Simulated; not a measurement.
# SnYbNi2, HSE06: a self-consistent calculation at fixed positions

Program: an electronic-structure code (development build), plane waves with its own PAW datasets. The cell matches entry 1522917 of the Crystallography Open Database, at 0.980 times its volume per atom.

## Input

Lengths are in Å, energies in eV and positions fractional. Keys for the starting density, mixing and convergence are left out.

```yaml
crystal:
  lattice:
    - [0.0, 3.156541, 3.156541]
    - [3.156541, 0.0, 3.156541]
    - [3.156541, 3.156541, 0.0]
  atoms:
    - { symbol: Sn, position: [0.0, 0.0, 0.0] }
    - { symbol: Yb, position: [0.5, 0.5, 0.5] }
    - { symbol: Ni, position: [0.25, 0.25, 0.25] }
    - { symbol: Ni, position: [0.75, 0.75, 0.75] }
kpoints:
  mp_grid: { grid: [3, 3, 3], shift: [0, 0, 0] }
magnetization:
  spin_polarized: false
scf:
  occupations: { method: fermi_dirac }
hamiltonian:
  pseudopotentials: { kind: paw }
  xc: hse06
basis:
  ecutwfc: 420
```

## Result

The hybrid ran on the mesh above. Its free energy and density were then corrected to a 5×5×5 mesh, by adding the change that a PBE run showed between the two meshes.

- Free energy: -31498.4564 eV per cell, -7874.6141 eV per atom (its zero depends on the PAW datasets)
- Valence electrons: 74
- k-points at the start of the run: 4
- Spin: not polarised

Electrons near each atom are the smooth valence density's integral over a sphere (radii in Å: Sn 1.40, Yb 1.40, Ni 1.38). The spheres may overlap, only waves up to 11 Å⁻¹ are summed, and the values aren't ionic charges.

| Atom | Electrons |
|---|---|
| Sn 1 | 12.46 |
| Yb 2 | 22.41 |
| Ni 3 | 17.80 |
| Ni 4 | 17.80 |

Long-wave Fourier components of the smooth valence density, as its integral over the cell times exp(-iG·r), in electrons:

| h k l | d, Å | Re | Im |
|---|---|---|---|
| 0 0 1 | 3.645 | -8.84 | 0.00 |
| 0 1 0 | 3.645 | -8.84 | 0.00 |
| 1 0 0 | 3.645 | -8.84 | 0.00 |
| 1 1 1 | 3.645 | -8.84 | 0.00 |
| 0 1 1 | 3.156 | -2.53 | 0.00 |
| 1 0 1 | 3.156 | -2.53 | 0.00 |
| 1 1 0 | 3.156 | -2.53 | 0.00 |
| 1 2 1 | 2.232 | 42.3 | 0.00 |
| 2 1 1 | 2.232 | 42.3 | 0.00 |
| 0 1 -1 | 2.232 | 42.3 | 0.00 |
| 1 0 -1 | 2.232 | 42.3 | 0.00 |
| 1 1 2 | 2.232 | 42.3 | 0.00 |
| 1 -1 0 | 2.232 | 42.3 | 0.00 |
| 0 1 2 | 1.903 | -6.47 | 0.00 |

This state isn't known to be the ground state.
